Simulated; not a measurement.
# Ca2W2I2, a composed functional: a self-consistent calculation at fixed positions

Program: an electronic-structure code (development build), plane waves with its own PAW datasets. The cell is a known structure type with other elements put in, at an estimated volume. It was generated, and needn't be a real material.

## Input

Lengths are in Å, energies in eV and positions fractional. Keys for the starting density, mixing and convergence are left out.

```yaml
crystal:
  lattice:
    - [4.224818, 0.0, 0.0]
    - [0.0, 4.224818, 0.0]
    - [0.0, 0.0, 9.278826]
  atoms:
    - { symbol: Ca, position: [0.0, 0.5, 0.16] }
    - { symbol: Ca, position: [0.5, 0.0, 0.84] }
    - { symbol: W, position: [0.0, 0.0, 0.0] }
    - { symbol: W, position: [0.5, 0.5, 0.0] }
    - { symbol: I, position: [0.0, 0.5, 0.675] }
    - { symbol: I, position: [0.5, 0.0, 0.325] }
kpoints:
  mp_grid: { grid: [3, 3, 1], shift: [0, 0, 0] }
magnetization:
  spin_polarized: false
scf:
  occupations: { method: fermi_dirac }
hamiltonian:
  pseudopotentials: { kind: paw }
  xc: { exchange: pbe, correlation: pbe, exx: { coeff: 0.32 } }
basis:
  ecutwfc: 420
```

## Result

The hybrid ran on the mesh above. Its free energy and density were then corrected to a 4×4×2 mesh, by adding the change that a PBE run showed between the two meshes.

- Free energy: -39426.0018 eV per cell, -6571.0003 eV per atom (its zero depends on the PAW datasets)
- Valence electrons: 82
- k-points at the start of the run: 3
- Spin: not polarised

Electrons near each atom are the smooth valence density's integral over a sphere (radii in Å: Ca 1.40, W 1.40, I 1.40). The spheres may overlap, only waves up to 11 Å⁻¹ are summed, and the values aren't ionic charges.

| Atom | Electrons |
|---|---|
| Ca 1 | 9.06 |
| Ca 2 | 9.06 |
| W 3 | 12.50 |
| W 4 | 12.50 |
| I 5 | 15.04 |
| I 6 | 15.04 |

Long-wave Fourier components of the smooth valence density, as its integral over the cell times exp(-iG·r), in electrons:

| h k l | d, Å | Re | Im |
|---|---|---|---|
| 0 0 1 | 9.279 | 21.4 | 0.00 |
| 0 0 2 | 4.639 | -0.86 | 0.00 |
| 0 1 1 | 3.845 | 0.00 | -10.3 |
| 0 1 -1 | 3.845 | 0.00 | 10.3 |
| 1 0 1 | 3.845 | 0.00 | 10.3 |
| 1 0 -1 | 3.845 | 0.00 | -10.3 |
| 0 1 2 | 3.124 | 0.00 | 27.5 |
| 0 1 -2 | 3.124 | 0.00 | -27.5 |
| 1 0 2 | 3.124 | 0.00 | -27.5 |
| 1 0 -2 | 3.124 | 0.00 | 27.5 |
| 0 0 3 | 3.093 | 24.3 | 0.00 |
| 1 1 0 | 2.987 | -16.8 | 0.00 |
| 1 -1 0 | 2.987 | -16.8 | 0.00 |
| 1 1 1 | 2.844 | 16.4 | 0.00 |

This state isn't known to be the ground state.
